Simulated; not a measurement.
# S4HgAg2, a composed functional: a self-consistent calculation at fixed positions

Program: an electronic-structure code (development build), plane waves with its own PAW datasets. The cell is a slab in vacuum. It was generated, and needn't be a real material.

## Input

Lengths are in Å, energies in eV and positions fractional. Keys for the starting density, mixing and convergence are left out.

```yaml
crystal:
  lattice:
    - [5.548306, 0.0, 0.0]
    - [2.573156, -5.966339, 0.0]
    - [0.0, 0.0, 20.8175575]
  atoms:
    - { symbol: S, position: [0.240093, 0.985224, 0.55223358] }
    - { symbol: S, position: [0.506002, 0.442837, 0.47892964] }
    - { symbol: S, position: [0.851297, 0.79673, 0.40830919] }
    - { symbol: S, position: [0.947741, 0.639749, 0.59169081] }
    - { symbol: Hg, position: [0.977998, 0.015608, 0.44624835] }
    - { symbol: Ag, position: [0.66658, 0.684378, 0.49976743] }
    - { symbol: Ag, position: [0.44271, 0.282907, 0.57359825] }
kpoints:
  mp_grid: { grid: [4, 3, 1], shift: [0.5, 0.5, 0.0] }
magnetization:
  spin_polarized: false
scf:
  occupations: { method: fermi_dirac, width: 0.034 }
  lower_state_search: "off"
hamiltonian:
  pseudopotentials: { kind: paw }
  xc: { exchange: { rpw86: 0.52, b88: 0.48 }, correlation: lda }
efield:
  axis: 3
  dipole_correction: true
  amplitude: 0.157
basis:
  ecutwfc: 420
```

## Result

- Free energy: -33030.1677 eV per cell, -4718.5954 eV per atom (its zero depends on the PAW datasets)
- Energy extrapolated to zero smearing: -33030.1478 eV per cell
- Valence electrons: 82
- k-points at the start of the run: 6
- Spin: not polarised

Electrons near each atom are the smooth valence density's integral over a sphere (radii in Å: S 1.32, Hg 1.40, Ag 1.40). The spheres may overlap, only waves up to 11 Å⁻¹ are summed, and the values aren't ionic charges.

| Atom | Electrons |
|---|---|
| S 1 | 5.09 |
| S 2 | 5.42 |
| S 3 | 5.80 |
| S 4 | 5.01 |
| Hg 5 | 18.90 |
| Ag 6 | 18.32 |
| Ag 7 | 17.93 |

Long-wave Fourier components of the smooth valence density, as its integral over the cell times exp(-iG·r), in electrons:

| h k l | d, Å | Re | Im |
|---|---|---|---|
| 0 0 1 | 20.818 | -75.6 | 2.90 |
| 0 0 2 | 10.409 | 58.5 | -4.48 |
| 0 0 3 | 6.939 | -36.0 | 3.97 |
| 0 1 0 | 5.966 | 5.66 | 4.55 |
| 0 1 1 | 5.735 | 1.80 | -12.3 |
| 0 1 -1 | 5.735 | -11.9 | 2.63 |
| 0 0 4 | 5.204 | 14.5 | -1.35 |
| 0 1 2 | 5.176 | -8.57 | 19.0 |
| 0 1 -2 | 5.176 | 15.1 | -7.03 |
| 1 0 0 | 5.095 | -3.97 | 11.3 |
| 1 1 0 | 4.965 | 2.88 | 6.57 |
| 1 0 1 | 4.949 | 10.4 | -21.5 |
| 1 0 -1 | 4.949 | -1.49 | -0.63 |
| 1 1 1 | 4.830 | -7.60 | -11.5 |

This state isn't known to be the ground state.
